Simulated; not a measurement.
# Cs2Te2Ag9AuS4, PBE: a self-consistent calculation at fixed positions

Program: an electronic-structure code (development build), plane waves with its own PAW datasets. The cell is a crystal's, with a point defect. It was generated, and needn't be a real material.

## Input

Lengths are in Å, energies in eV and positions fractional. Keys for the starting density, mixing and convergence are left out.

```yaml
crystal:
  lattice:
    - [8.486028, -0.007886, -0.018093]
    - [-0.003943, 4.131956, 0.003113]
    - [4.219308, 0.004216, 10.954402]
  atoms:
    - { symbol: Cs, position: [0.991698, 0.484714, 0.509361] }
    - { symbol: Cs, position: [0.496238, 0.493874, 0.493935] }
    - { symbol: Te, position: [0.25383, 0.508248, 0.99888] }
    - { symbol: Te, position: [0.766454, 0.478954, 0.015767] }
    - { symbol: Ag, position: [0.019655, 0.985208, 0.999389] }
    - { symbol: Ag, position: [0.495511, 0.966041, 0.997381] }
    - { symbol: Au, position: [0.407684, 0.463215, 0.192738] }
    - { symbol: Ag, position: [0.894966, 0.523556, 0.189154] }
    - { symbol: Ag, position: [0.161059, 0.950595, 0.188125] }
    - { symbol: Ag, position: [0.662716, 0.993666, 0.187467] }
    - { symbol: Ag, position: [0.103547, 0.476085, 0.795946] }
    - { symbol: Ag, position: [0.605201, 0.489316, 0.784486] }
    - { symbol: Ag, position: [0.348785, 0.995358, 0.805997] }
    - { symbol: Ag, position: [0.856505, 0.035335, 0.789098] }
    - { symbol: S, position: [0.344718, 0.97764, 0.326023] }
    - { symbol: S, position: [0.838266, 0.019644, 0.326783] }
    - { symbol: S, position: [0.179944, 0.030471, 0.669325] }
    - { symbol: S, position: [0.672153, 0.031345, 0.675225] }
kpoints:
  mp_grid: { grid: [3, 4, 2], shift: [0.0, 0.5, 0.5] }
magnetization:
  spin_polarized: false
scf:
  occupations: { method: fermi_dirac }
  lower_state_search: "off"
hamiltonian:
  pseudopotentials: { kind: paw }
  xc: pbe
basis:
  ecutwfc: 420
```

## Result

- Free energy: -110377.1899 eV per cell, -6132.0661 eV per atom (its zero depends on the PAW datasets)
- Energy extrapolated to zero smearing: -110377.1727 eV per cell
- Valence electrons: 264
- k-points at the start of the run: 12
- Spin: not polarised

Electrons near each atom are the smooth valence density's integral over a sphere (radii in Å: Cs 1.40, Te 1.40, Ag 1.40, Au 1.40, S 1.32). The spheres may overlap, only waves up to 11 Å⁻¹ are summed, and the values aren't ionic charges.

| Atom | Electrons |
|---|---|
| Cs 1 | 6.72 |
| Cs 2 | 6.72 |
| Te 3 | 14.18 |
| Te 4 | 14.18 |
| Ag 5 | 18.13 |
| Ag 6 | 18.04 |
| Au 7 | 17.88 |
| Ag 8 | 18.21 |
| Ag 9 | 18.11 |
| Ag 10 | 18.18 |
| Ag 11 | 18.18 |
| Ag 12 | 18.23 |
| Ag 13 | 18.13 |
| Ag 14 | 18.12 |
| S 15 | 5.33 |
| S 16 | 5.32 |
| S 17 | 5.42 |
| S 18 | 5.51 |

Long-wave Fourier components of the smooth valence density, as its integral over the cell times exp(-iG·r), in electrons:

| h k l | d, Å | Re | Im |
|---|---|---|---|
| 0 0 1 | 10.963 | 87.4 | 1.55 |
| 1 0 0 | 7.925 | 0.90 | -1.55 |
| 1 0 1 | 7.902 | 3.87 | -2.75 |
| 1 0 -1 | 5.550 | -1.17 | -5.51 |
| 1 0 2 | 5.526 | 8.53 | -7.31 |
| 0 0 2 | 5.482 | -42.8 | -13.1 |
| 2 0 1 | 4.243 | 12.3 | 3.36 |
| 0 1 0 | 4.132 | 12.6 | -0.52 |
| 2 0 0 | 3.963 | 3.50 | 2.37 |
| 2 0 2 | 3.951 | 10.3 | 6.16 |
| 1 0 -2 | 3.903 | -6.22 | -3.48 |
| 1 0 3 | 3.889 | 7.73 | -1.44 |
| 0 1 1 | 3.868 | 21.2 | 5.32 |
| 0 1 -1 | 3.865 | -0.10 | 4.60 |

This state isn't known to be the ground state.
